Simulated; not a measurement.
# PrC2, r2SCAN: a self-consistent calculation at fixed positions

Program: an electronic-structure code (development build), plane waves with its own PAW datasets. The cell is a known structure type with other elements put in, then strained and with its atoms displaced. It was generated, and needn't be a real material.

## Input

Lengths are in Å, energies in eV and positions fractional. Keys for the starting density, mixing and convergence are left out.

```yaml
crystal:
  lattice:
    - [0.012088, 3.78023, -0.037411]
    - [3.818281, 0.012088, 0.02706]
    - [1.892569, 1.927425, -3.216104]
  atoms:
    - { symbol: Pr, position: [0.010449, 0.037588, 0.005406] }
    - { symbol: C, position: [0.432251, 0.383419, 0.179842] }
    - { symbol: C, position: [0.597501, 0.628947, 0.795799] }
kpoints:
  mp_grid: { grid: [6, 5, 6], shift: [0.5, 0.5, 0.0] }
magnetization:
  spin_polarized: false
scf:
  occupations: { method: fermi_dirac, width: 0.0387 }
  lower_state_search: standard
hamiltonian:
  pseudopotentials: { kind: paw }
  xc: r2scan
basis:
  ecutwfc: 500
```

## Result

- Free energy: -7451.4736 eV per cell, -2483.8245 eV per atom (its zero depends on the PAW datasets)
- Energy extrapolated to zero smearing: -7451.4489 eV per cell
- Valence electrons: 21
- k-points at the start of the run: 90
- Spin: not polarised

Electrons near each atom are the smooth valence density's integral over a sphere (radii in Å: Pr 1.40, C 1.06). The spheres may overlap, only waves up to 11 Å⁻¹ are summed, and the values aren't ionic charges.

| Atom | Electrons |
|---|---|
| Pr 1 | 10.39 |
| C 2 | 4.33 |
| C 3 | 4.32 |

Long-wave Fourier components of the smooth valence density, as its integral over the cell times exp(-iG·r), in electrons:

| h k l | d, Å | Re | Im |
|---|---|---|---|
| 0 1 0 | 3.302 | 2.45 | -1.36 |
| 1 0 1 | 3.286 | 2.25 | -0.56 |
| 0 1 1 | 3.261 | 1.28 | -1.85 |
| 1 0 0 | 3.229 | 1.68 | 0.02 |
| 0 0 1 | 3.210 | 7.66 | -0.08 |
| 1 1 1 | 2.695 | 8.72 | -1.78 |
| 1 -1 0 | 2.677 | 8.70 | 0.56 |
| 1 -1 1 | 2.081 | 2.90 | 0.37 |
| 1 1 2 | 2.068 | 3.61 | -0.94 |
| 1 1 0 | 2.060 | 3.19 | -0.86 |
| 1 -1 -1 | 2.032 | 3.99 | 0.32 |
| 0 2 1 | 1.909 | 3.86 | -0.97 |
| 2 0 1 | 1.890 | 4.04 | -0.56 |
| 0 1 -1 | 1.878 | 2.60 | -0.49 |

This state isn't known to be the ground state.
